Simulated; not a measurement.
# Si2Cu4Mg2S8, a composed functional: a self-consistent calculation at fixed positions

Program: an electronic-structure code (development build), plane waves with its own PAW datasets. The cell is a known structure type with other elements put in, then strained and with its atoms displaced. It was generated, and needn't be a real material.

## Input

Lengths are in Å, energies in eV and positions fractional. Keys for the starting density, mixing and convergence are left out.

```yaml
crystal:
  lattice:
    - [7.642932, 0.02498, -0.014558]
    - [0.021349, 6.614437, 0.059562]
    - [-0.011911, 0.057021, 6.235058]
  atoms:
    - { symbol: Si, position: [0.994344, 0.305552, 0.005792] }
    - { symbol: Si, position: [0.506684, 0.67462, 0.485658] }
    - { symbol: Cu, position: [0.256279, 0.158371, 0.498372] }
    - { symbol: Cu, position: [0.238691, 0.813809, 0.979153] }
    - { symbol: Cu, position: [0.753199, 0.187413, 0.50577] }
    - { symbol: Cu, position: [0.739739, 0.796658, 0.99154] }
    - { symbol: Mg, position: [0.986982, 0.642316, 0.49297] }
    - { symbol: Mg, position: [0.486558, 0.342516, 0.037212] }
    - { symbol: S, position: [0.233233, 0.168941, 0.130604] }
    - { symbol: S, position: [0.296836, 0.840898, 0.621232] }
    - { symbol: S, position: [0.746694, 0.155857, 0.113009] }
    - { symbol: S, position: [0.750745, 0.813888, 0.626607] }
    - { symbol: S, position: [0.981196, 0.339542, 0.661622] }
    - { symbol: S, position: [0.484549, 0.706764, 0.154323] }
    - { symbol: S, position: [0.0058, 0.655017, 0.121041] }
    - { symbol: S, position: [0.50546, 0.355652, 0.618862] }
kpoints:
  mp_grid: { grid: [3, 3, 3], shift: [0.5, 0.5, 0.5] }
magnetization:
  spin_polarized: false
scf:
  occupations: { method: fermi_dirac }
  lower_state_search: "off"
hamiltonian:
  pseudopotentials: { kind: paw }
  xc: { exchange: slater, correlation: vwn5 }
basis:
  ecutwfc: 420
```

## Result

- Free energy: -38212.3638 eV per cell, -2388.2727 eV per atom (its zero depends on the PAW datasets)
- Energy extrapolated to zero smearing: -38212.3635 eV per cell
- Valence electrons: 152
- k-points at the start of the run: 14
- Spin: not polarised

Electrons near each atom are the smooth valence density's integral over a sphere (radii in Å: Si 1.40, Cu 1.40, Mg 1.40, S 1.32). The spheres may overlap, only waves up to 11 Å⁻¹ are summed, and the values aren't ionic charges.

| Atom | Electrons |
|---|---|
| Si 1 | 3.61 |
| Si 2 | 3.89 |
| Cu 3 | 18.58 |
| Cu 4 | 18.73 |
| Cu 5 | 18.57 |
| Cu 6 | 18.65 |
| Mg 7 | 9.34 |
| Mg 8 | 9.11 |
| S 9 | 5.47 |
| S 10 | 5.51 |
| S 11 | 5.38 |
| S 12 | 5.44 |
| S 13 | 5.53 |
| S 14 | 5.57 |
| S 15 | 5.41 |
| S 16 | 5.39 |

Long-wave Fourier components of the smooth valence density, as its integral over the cell times exp(-iG·r), in electrons:

| h k l | d, Å | Re | Im |
|---|---|---|---|
| 1 0 0 | 7.643 | -1.30 | 0.64 |
| 0 1 0 | 6.614 | 15.7 | 2.57 |
| 0 0 1 | 6.234 | -0.25 | 1.15 |
| 1 1 0 | 5.017 | -1.83 | 2.34 |
| 1 -1 0 | 4.985 | -2.04 | -12.3 |
| 1 0 -1 | 4.840 | -7.43 | -3.59 |
| 1 0 1 | 4.822 | -9.84 | 0.25 |
| 0 1 1 | 4.578 | -4.88 | 43.7 |
| 0 1 -1 | 4.496 | 0.59 | 41.1 |
| 1 1 1 | 3.930 | 8.20 | 4.06 |
| 1 -1 -1 | 3.925 | 9.29 | 5.37 |
| 1 1 -1 | 3.888 | 2.56 | 1.88 |
| 1 -1 1 | 3.863 | 7.83 | -0.17 |
| 2 0 0 | 3.821 | -44.5 | 2.35 |

This state isn't known to be the ground state.
